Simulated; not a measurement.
# Sn8Ru2Li2, r2SCAN: a self-consistent calculation at fixed positions

Program: an electronic-structure code (development build), plane waves with its own PAW datasets. The cell is disordered. It was generated, and needn't be a real material.

## Input

Lengths are in Å, energies in eV and positions fractional. Keys for the starting density, mixing and convergence are left out.

```yaml
crystal:
  lattice:
    - [6.630482, -0.187538, -0.352889]
    - [0.00982, 7.036758, -0.105508]
    - [0.190273, -0.222657, 5.496153]
  atoms:
    - { symbol: Sn, position: [0.796146, 0.284214, 0.697113] }
    - { symbol: Sn, position: [0.467867, 0.056578, 0.841996] }
    - { symbol: Sn, position: [0.807034, 0.688073, 0.966331] }
    - { symbol: Sn, position: [0.547186, 0.397112, 0.126885] }
    - { symbol: Sn, position: [0.960313, 0.375513, 0.246256] }
    - { symbol: Sn, position: [0.601428, 0.01014, 0.330251] }
    - { symbol: Sn, position: [0.337554, 0.737104, 0.090532] }
    - { symbol: Sn, position: [0.1973, 0.396174, 0.826657] }
    - { symbol: Ru, position: [0.248518, 0.746203, 0.589352] }
    - { symbol: Ru, position: [0.049912, 0.031671, 0.965932] }
    - { symbol: Li, position: [0.213749, 0.116685, 0.437775] }
    - { symbol: Li, position: [0.838616, 0.712933, 0.469003] }
kpoints:
  mp_grid: { grid: [3, 3, 4], shift: [0.5, 0.0, 0.0] }
magnetization:
  spin_polarized: false
scf:
  occupations: { method: fermi_dirac }
  lower_state_search: "off"
hamiltonian:
  pseudopotentials: { kind: paw }
  xc: r2scan
basis:
  ecutwfc: 500
```

## Result

- Free energy: -60494.4516 eV per cell, -5041.2043 eV per atom (its zero depends on the PAW datasets)
- Energy extrapolated to zero smearing: -60494.3389 eV per cell
- Valence electrons: 150
- k-points at the start of the run: 19
- Spin: not polarised

Electrons near each atom are the smooth valence density's integral over a sphere (radii in Å: Sn 1.40, Ru 1.40, Li 1.40). The spheres may overlap, only waves up to 11 Å⁻¹ are summed, and the values aren't ionic charges.

| Atom | Electrons |
|---|---|
| Sn 1 | 12.38 |
| Sn 2 | 12.44 |
| Sn 3 | 12.29 |
| Sn 4 | 12.45 |
| Sn 5 | 12.41 |
| Sn 6 | 12.35 |
| Sn 7 | 12.40 |
| Sn 8 | 12.42 |
| Ru 9 | 14.89 |
| Ru 10 | 14.93 |
| Li 11 | 2.79 |
| Li 12 | 2.71 |

Long-wave Fourier components of the smooth valence density, as the integral over the cell of the density times exp(-iG·r), in electrons:

| h k l | d, Å | Re | Im |
|---|---|---|---|
| 0 1 0 | 7.024 | 2.38 | -4.67 |
| 1 0 0 | 6.639 | -0.49 | -6.53 |
| 0 0 1 | 5.495 | 28.8 | 5.90 |
| 1 -1 0 | 4.891 | -26.6 | 2.83 |
| 1 1 0 | 4.761 | 5.85 | -8.67 |
| 0 1 -1 | 4.450 | -5.49 | -5.91 |
| 1 0 -1 | 4.273 | -10.2 | -8.19 |
| 0 1 1 | 4.215 | 0.90 | 3.11 |
| 1 0 1 | 4.194 | 12.3 | 6.62 |
| 1 -1 1 | 3.700 | 29.0 | -7.89 |
| 1 1 -1 | 3.693 | 2.63 | -5.07 |
| 1 -1 -1 | 3.609 | 22.2 | -6.14 |
| 0 2 0 | 3.512 | -5.24 | 7.94 |
| 1 1 1 | 3.510 | -4.83 | -4.43 |

This state isn't known to be the ground state.
